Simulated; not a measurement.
# Ba2Ca2S2F2, PBE with spin-orbit coupling: a self-consistent calculation at fixed positions

Program: an electronic-structure code (development build), plane waves with its own PAW datasets. The cell is a known structure type with other elements put in, then strained and with its atoms displaced. It was generated, and needn't be a real material.

## Input

Lengths are in Å, energies in eV and positions fractional. Keys for the starting density, mixing and convergence are left out.

```yaml
crystal:
  lattice:
    - [4.263392, -0.062193, -0.032271]
    - [2.232586, -6.975753, -0.058353]
    - [0.049829, -0.040184, -6.803813]
  atoms:
    - { symbol: Ba, position: [0.368298, 0.216042, 0.752893] }
    - { symbol: Ba, position: [0.596829, 0.782193, 0.247557] }
    - { symbol: Ca, position: [0.093156, 0.81226, 0.748182] }
    - { symbol: Ca, position: [0.895881, 0.187836, 0.25031] }
    - { symbol: S, position: [0.674782, 0.615577, 0.748061] }
    - { symbol: S, position: [0.321064, 0.381131, 0.247898] }
    - { symbol: F, position: [0.004078, 0.001687, 0.002479] }
    - { symbol: F, position: [0.999957, 0.994929, 0.50505] }
kpoints:
  mp_grid: { grid: [5, 3, 3], shift: [0.0, 0.5, 0.0] }
magnetization:
  noncollinear: true
  spin_orbit: true
scf:
  occupations: { method: fermi_dirac }
hamiltonian:
  pseudopotentials: { kind: paw_fr }
  xc: pbe
basis:
  ecutwfc: 420
```

## Result

- Free energy: -18973.6123 eV per cell, -2371.7015 eV per atom (its zero depends on the PAW datasets)
- Energy extrapolated to zero smearing: -18973.5094 eV per cell
- Valence electrons: 66
- k-points at the start of the run: 23
- Spin: spinor wavefunctions, with every site's spin moment under 0.01 μB

Electrons near each atom are the smooth valence density's integral over a sphere (radii in Å: Ba 1.40, Ca 1.40, S 1.32, F 0.96). The spheres may overlap, only waves up to 11 Å⁻¹ are summed, and the values aren't ionic charges.

| Atom | Electrons |
|---|---|
| Ba 1 | 7.37 |
| Ba 2 | 7.37 |
| Ca 3 | 8.85 |
| Ca 4 | 8.83 |
| S 5 | 5.35 |
| S 6 | 5.36 |
| F 7 | 6.72 |
| F 8 | 6.73 |

Long-wave Fourier components of the smooth valence density, as its integral over the cell times exp(-iG·r), in electrons:

| h k l | d, Å | Re | Im |
|---|---|---|---|
| 0 1 0 | 6.942 | 15.3 | 0.08 |
| 0 0 1 | 6.803 | 0.15 | 0.10 |
| 0 1 1 | 4.887 | -8.04 | -0.33 |
| 0 1 -1 | 4.831 | 8.06 | -0.54 |
| 1 1 0 | 4.108 | 13.6 | -0.64 |
| 1 0 0 | 4.041 | 12.2 | -0.67 |
| 1 1 1 | 3.544 | -5.54 | -0.95 |
| 1 0 1 | 3.491 | 6.68 | 0.68 |
| 1 1 -1 | 3.489 | 5.11 | 0.22 |
| 0 2 0 | 3.471 | -4.63 | 0.18 |
| 1 0 -1 | 3.459 | -7.01 | -1.11 |
| 0 0 2 | 3.401 | -16.1 | -0.82 |
| 1 2 0 | 3.181 | 17.5 | 0.58 |
| 0 2 1 | 3.107 | 0.30 | -0.21 |

A later search on this cell and these settings reached a state 1.1 meV per atom lower, so the state above isn't the ground state.
